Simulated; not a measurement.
# SnHCl, r2SCAN: a self-consistent calculation at fixed positions

Program: an electronic-structure code (development build), plane waves with its own PAW datasets. The system is an isolated atom, molecule or cluster in a periodic box.

## Input

Lengths are in Å, energies in eV and positions fractional. Keys for the starting density, mixing and convergence are left out.

```yaml
crystal:
  lattice:
    - [11.468256, 0.0, 0.0]
    - [0.0, 11.305367, 0.0]
    - [0.0, 0.0, 12.307314]
  atoms:
    - { symbol: Sn, position: [0.437874665, 0.524656384, 0.414202058], spin: 2.0 }
    - { symbol: H, position: [0.562125335, 0.444422717, 0.383900681] }
    - { symbol: Cl, position: [0.445729001, 0.555577283, 0.616099319] }
kpoints:
  mp_grid: { grid: [1, 1, 1], shift: [0.0, 0.0, 0.0] }
magnetization:
  spin_polarized: true
scf:
  occupations: { method: fermi_dirac }
hamiltonian:
  pseudopotentials: { kind: paw }
  xc: r2scan
basis:
  ecutwfc: 500
```

## Result

- Free energy: -7137.8203 eV per cell, -2379.2734 eV per atom (its zero depends on the PAW datasets)
- Energy extrapolated to zero smearing: -7137.8203 eV per cell
- Valence electrons: 22
- k-points at the start of the run: 1
- Spin: collinear, with every site's spin moment under 0.01 μB

Electrons near each atom are the smooth valence density's integral over a sphere (radii in Å: Sn 1.40, H 0.66, Cl 1.28). The spheres may overlap, only waves up to 11 Å⁻¹ are summed, and the values aren't ionic charges.

| Atom | Electrons |
|---|---|
| Sn 1 | 12.11 |
| H 2 | 0.68 |
| Cl 3 | 6.16 |

Long-wave Fourier components of the smooth valence density, as its integral over the cell times exp(-iG·r), in electrons:

| h k l | d, Å | Re | Im |
|---|---|---|---|
| 0 0 1 | 12.307 | -17.2 | -2.79 |
| 1 0 0 | 11.468 | -19.5 | -6.91 |
| 0 1 0 | 11.305 | -20.4 | 4.04 |
| 1 0 1 | 8.390 | 14.5 | 7.89 |
| 1 0 -1 | 8.390 | 16.0 | 3.07 |
| 0 1 1 | 8.326 | 15.3 | -0.23 |
| 0 1 -1 | 8.326 | 16.7 | -6.01 |
| 1 1 0 | 8.051 | 19.8 | 2.86 |
| 1 -1 0 | 8.051 | 16.3 | 9.98 |
| 1 1 1 | 6.737 | -14.0 | -4.91 |
| 1 1 -1 | 6.737 | -17.0 | 0.20 |
| 1 -1 1 | 6.737 | -12.7 | -10.3 |
| 1 -1 -1 | 6.737 | -13.0 | -5.38 |
| 0 0 2 | 6.154 | 6.30 | 5.24 |

This state isn't known to be the ground state.
